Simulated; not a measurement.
# O6Pb2TeMg, PBE: a self-consistent calculation at fixed positions

Program: an electronic-structure code (development build), plane waves with its own PAW datasets. The cell is disordered. It was generated, and needn't be a real material.

## Input

Lengths are in Å, energies in eV and positions fractional. Keys for the starting density, mixing and convergence are left out.

```yaml
crystal:
  lattice:
    - [4.594358, 0.281365, -0.257889]
    - [0.039688, 6.5231, 0.475137]
    - [-0.184924, -0.724385, 4.718691]
  atoms:
    - { symbol: O, position: [0.832791, 0.741374, 0.319884] }
    - { symbol: O, position: [0.321068, 0.482388, 0.688601] }
    - { symbol: O, position: [0.183297, 0.754762, 0.568051] }
    - { symbol: O, position: [0.474188, 0.894509, 0.234256] }
    - { symbol: O, position: [0.482874, 0.176334, 0.327971] }
    - { symbol: O, position: [0.128486, 0.062303, 0.886142] }
    - { symbol: Pb, position: [0.612103, 0.174011, 0.840622] }
    - { symbol: Pb, position: [0.982571, 0.261208, 0.390491] }
    - { symbol: Te, position: [0.853691, 0.600245, 0.838864] }
    - { symbol: Mg, position: [0.405751, 0.53265, 0.206291] }
kpoints:
  mp_grid: { grid: [4, 3, 4], shift: [0.5, 0.0, 0.0] }
magnetization:
  spin_polarized: false
scf:
  occupations: { method: fermi_dirac }
  lower_state_search: "off"
hamiltonian:
  pseudopotentials: { kind: paw }
  xc: pbe
basis:
  ecutwfc: 420
```

## Result

- Free energy: -36104.0331 eV per cell, -3610.4033 eV per atom (its zero depends on the PAW datasets)
- Energy extrapolated to zero smearing: -36103.9306 eV per cell
- Valence electrons: 90
- k-points at the start of the run: 24
- Spin: not polarised

Electrons near each atom are the smooth valence density's integral over a sphere (radii in Å: O 0.95, Pb 1.40, Te 1.40, Mg 1.40). The spheres may overlap, only waves up to 11 Å⁻¹ are summed, and the values aren't ionic charges.

| Atom | Electrons |
|---|---|
| O 1 | 5.34 |
| O 2 | 5.52 |
| O 3 | 5.31 |
| O 4 | 5.30 |
| O 5 | 5.54 |
| O 6 | 5.41 |
| Pb 7 | 11.99 |
| Pb 8 | 12.01 |
| Te 9 | 13.93 |
| Mg 10 | 8.90 |

Long-wave Fourier components of the smooth valence density, as its integral over the cell times exp(-iG·r), in electrons:

| h k l | d, Å | Re | Im |
|---|---|---|---|
| 0 1 0 | 6.510 | -8.83 | -5.51 |
| 0 0 1 | 4.739 | -0.54 | 0.68 |
| 1 0 0 | 4.579 | -1.28 | 2.59 |
| 0 1 -1 | 3.973 | 0.39 | 4.68 |
| 1 1 0 | 3.846 | -3.40 | 4.04 |
| 0 1 1 | 3.704 | 1.02 | -2.30 |
| 1 -1 0 | 3.652 | -3.91 | -4.86 |
| 1 0 -1 | 3.468 | -1.41 | -1.40 |
| 0 2 0 | 3.255 | -5.98 | -19.3 |
| 1 1 -1 | 3.190 | 3.41 | 0.00 |
| 1 0 1 | 3.142 | -9.43 | 14.5 |
| 1 -1 -1 | 2.946 | -11.2 | -3.79 |
| 1 -1 1 | 2.842 | 16.8 | -12.6 |
| 1 1 1 | 2.817 | -7.99 | -0.30 |

This state isn't known to be the ground state.
